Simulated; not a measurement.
# Si2ThOs2, PBE: a self-consistent calculation at fixed positions

Program: an electronic-structure code (development build), plane waves with its own PAW datasets. The cell is a known structure type with other elements put in, at an estimated volume. It was generated, and needn't be a real material.

## Input

Lengths are in Å, energies in eV and positions fractional. Keys for the starting density, mixing and convergence are left out.

```yaml
crystal:
  lattice:
    - [0.0, 4.261892, 0.0]
    - [4.261892, 0.0, 0.0]
    - [2.130946, 2.130946, -4.972207]
  atoms:
    - { symbol: Si, position: [0.375, 0.375, 0.25] }
    - { symbol: Si, position: [0.625, 0.625, 0.75] }
    - { symbol: Th, position: [0.0, 0.0, 0.0] }
    - { symbol: Os, position: [0.75, 0.25, 0.5] }
    - { symbol: Os, position: [0.25, 0.75, 0.5] }
kpoints:
  mp_grid: { grid: [5, 5, 4], shift: [0.5, 0.5, 0.0] }
magnetization:
  spin_polarized: false
scf:
  occupations: { method: fermi_dirac, width: 0.0559 }
  lower_state_search: "off"
hamiltonian:
  pseudopotentials: { kind: paw }
  xc: pbe
basis:
  ecutwfc: 420
```

## Result

- Free energy: -37278.0600 eV per cell, -7455.6120 eV per atom (its zero depends on the PAW datasets)
- Energy extrapolated to zero smearing: -37278.0425 eV per cell
- Valence electrons: 52
- k-points at the start of the run: 33
- Spin: not polarised

Electrons near each atom are the smooth valence density's integral over a sphere (radii in Å: Si 1.40, Th 1.40, Os 1.40). The spheres may overlap, only waves up to 11 Å⁻¹ are summed, and the values aren't ionic charges.

| Atom | Electrons |
|---|---|
| Si 1 | 3.89 |
| Si 2 | 3.89 |
| Th 3 | 8.50 |
| Os 4 | 14.99 |
| Os 5 | 14.99 |

Long-wave Fourier components of the smooth valence density, as its integral over the cell times exp(-iG·r), in electrons:

| h k l | d, Å | Re | Im |
|---|---|---|---|
| 0 0 1 | 4.972 | -18.2 | 0.00 |
| 0 1 0 | 3.917 | 3.23 | 0.00 |
| 0 1 1 | 3.917 | 3.23 | 0.00 |
| 1 0 0 | 3.917 | 3.23 | 0.00 |
| 1 0 1 | 3.917 | 3.23 | 0.00 |
| 1 1 1 | 3.014 | -12.3 | 0.00 |
| 1 -1 0 | 3.014 | -12.3 | 0.00 |
| 0 1 2 | 2.616 | 3.69 | 0.00 |
| 0 1 -1 | 2.616 | 3.69 | 0.00 |
| 1 0 2 | 2.616 | 3.69 | 0.00 |
| 1 0 -1 | 2.616 | 3.69 | 0.00 |
| 1 1 0 | 2.577 | 17.8 | 0.00 |
| 1 1 2 | 2.577 | 17.8 | 0.00 |
| 1 -1 1 | 2.577 | 17.8 | 0.00 |

This state isn't known to be the ground state.
